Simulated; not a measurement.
# I6O2Pt, HSE06: a self-consistent calculation at fixed positions

Program: an electronic-structure code (development build), plane waves with its own PAW datasets. The cell is a known structure type with other elements put in, at an estimated volume. It was generated, and needn't be a real material.

## Input

Lengths are in Å, energies in eV and positions fractional. Keys for the starting density, mixing and convergence are left out.

```yaml
crystal:
  lattice:
    - [0.0, 5.121023, 5.121023]
    - [5.121023, 0.0, 5.121023]
    - [5.121023, 5.121023, 0.0]
  atoms:
    - { symbol: I, position: [0.2392, 0.2392, 0.7608] }
    - { symbol: I, position: [0.7608, 0.7608, 0.2392] }
    - { symbol: I, position: [0.7608, 0.2392, 0.2392] }
    - { symbol: I, position: [0.2392, 0.7608, 0.7608] }
    - { symbol: I, position: [0.2392, 0.7608, 0.2392] }
    - { symbol: I, position: [0.7608, 0.2392, 0.7608] }
    - { symbol: O, position: [0.25, 0.25, 0.25] }
    - { symbol: O, position: [0.75, 0.75, 0.75] }
    - { symbol: Pt, position: [0.0, 0.0, 0.0] }
kpoints:
  mp_grid: { grid: [2, 2, 2], shift: [0, 0, 0] }
magnetization:
  spin_polarized: false
scf:
  occupations: { method: gaussian, width: 0.0895 }
hamiltonian:
  pseudopotentials: { kind: paw }
  xc: hse06
total_charge: 1
basis:
  ecutwfc: 420
```

## Result

The hybrid ran on the mesh above. Its free energy and density were then corrected to a 3×3×3 mesh, by adding the change that a PBE run showed between the two meshes.

- Free energy: -58752.7286 eV per cell, -6528.0810 eV per atom (its zero depends on the PAW datasets)
- Valence electrons: 131
- k-points at the start of the run: 3
- Spin: not polarised

Electrons near each atom are the smooth valence density's integral over a sphere (radii in Å: I 1.40, O 0.95, Pt 1.40). The spheres may overlap, only waves up to 11 Å⁻¹ are summed, and the values aren't ionic charges.

| Atom | Electrons |
|---|---|
| I 1 | 15.01 |
| I 2 | 15.01 |
| I 3 | 15.01 |
| I 4 | 15.01 |
| I 5 | 15.01 |
| I 6 | 15.01 |
| O 7 | 5.13 |
| O 8 | 5.13 |
| Pt 9 | 17.76 |

Long-wave Fourier components of the smooth valence density, as its integral over the cell times exp(-iG·r), in electrons:

| h k l | d, Å | Re | Im |
|---|---|---|---|
| 0 0 1 | 5.913 | 21.5 | 0.00 |
| 0 1 0 | 5.913 | 21.5 | 0.00 |
| 1 0 0 | 5.913 | 21.5 | 0.00 |
| 1 1 1 | 5.913 | 21.5 | 0.00 |
| 0 1 1 | 5.121 | 31.3 | 0.00 |
| 1 0 1 | 5.121 | 31.3 | 0.00 |
| 1 1 0 | 5.121 | 31.3 | 0.00 |
| 0 1 -1 | 3.621 | -0.63 | 0.00 |
| 1 0 -1 | 3.621 | -0.63 | 0.00 |
| 1 1 2 | 3.621 | -0.63 | 0.00 |
| 1 2 1 | 3.621 | -0.63 | 0.00 |
| 1 -1 0 | 3.621 | -0.63 | 0.00 |
| 2 1 1 | 3.621 | -0.63 | 0.00 |
| 0 1 2 | 3.088 | 9.80 | 0.00 |

This state isn't known to be the ground state.
